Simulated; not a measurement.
# Ir2Li2Ga4, a composed functional: a self-consistent calculation at fixed positions

Program: an electronic-structure code (development build), plane waves with its own PAW datasets. The cell is strained, with displaced atoms. It was generated, and needn't be a real material.

## Input

Lengths are in Å, energies in eV and positions fractional. Keys for the starting density, mixing and convergence are left out.

```yaml
crystal:
  lattice:
    - [-2.967756, 5.845813, 2.942048]
    - [2.893744, -0.048187, 2.96441]
    - [2.862648, 2.878898, -0.017091]
  atoms:
    - { symbol: Ir, position: [0.958946, 0.962189, 0.057765] }
    - { symbol: Ir, position: [0.467415, 0.505358, 0.967734] }
    - { symbol: Li, position: [0.260679, 0.7268, 0.485633] }
    - { symbol: Li, position: [0.752442, 0.256316, 0.539738] }
    - { symbol: Ga, position: [0.147092, 0.367645, 0.238623] }
    - { symbol: Ga, position: [0.627346, 0.886999, 0.260798] }
    - { symbol: Ga, position: [0.396362, 0.100329, 0.739015] }
    - { symbol: Ga, position: [0.842911, 0.657045, 0.710924] }
kpoints:
  mp_grid: { grid: [2, 3, 3], shift: [0, 0, 0] }
magnetization:
  spin_polarized: false
scf:
  occupations: { method: cold, width: 0.0585 }
hamiltonian:
  pseudopotentials: { kind: paw }
  xc: { exchange: pbe, correlation: pbe, exx: { coeff: 0.17 } }
basis:
  ecutwfc: 420
```

## Result

The hybrid ran on the mesh above. Its free energy and density were then corrected to a 3×5×5 mesh, by adding the change that a PBE run showed between the two meshes.

- Free energy: -39413.1230 eV per cell, -4926.6404 eV per atom (its zero depends on the PAW datasets)
- Valence electrons: 92
- k-points at the start of the run: 10
- Spin: not polarised

Electrons near each atom are the smooth valence density's integral over a sphere (radii in Å: Ir 1.40, Li 1.40, Ga 1.40). The spheres may overlap, only waves up to 11 Å⁻¹ are summed, and the values aren't ionic charges.

| Atom | Electrons |
|---|---|
| Ir 1 | 16.43 |
| Ir 2 | 16.68 |
| Li 3 | 3.45 |
| Li 4 | 3.59 |
| Ga 5 | 12.60 |
| Ga 6 | 12.79 |
| Ga 7 | 12.69 |
| Ga 8 | 12.75 |

Long-wave Fourier components of the smooth valence density, as its integral over the cell times exp(-iG·r), in electrons:

| h k l | d, Å | Re | Im |
|---|---|---|---|
| 1 0 0 | 6.792 | -4.35 | 2.56 |
| 0 1 0 | 3.580 | 2.65 | 4.73 |
| 1 0 1 | 3.504 | -2.41 | -9.99 |
| 0 1 1 | 3.475 | -2.04 | -4.14 |
| 1 -1 0 | 3.413 | 20.4 | 4.33 |
| 2 0 0 | 3.396 | 11.8 | 9.76 |
| 0 0 1 | 3.364 | 14.3 | -1.69 |
| 1 1 1 | 3.338 | 22.2 | 6.05 |
| 1 1 0 | 2.967 | -13.8 | 7.99 |
| 2 0 1 | 2.912 | -12.3 | 5.59 |
| 1 -1 -1 | 2.896 | -12.4 | 6.84 |
| 2 -1 0 | 2.701 | 8.33 | 2.49 |
| 1 0 -1 | 2.686 | 1.48 | 4.39 |
| 2 1 1 | 2.672 | 2.23 | 2.16 |

This state isn't known to be the ground state.
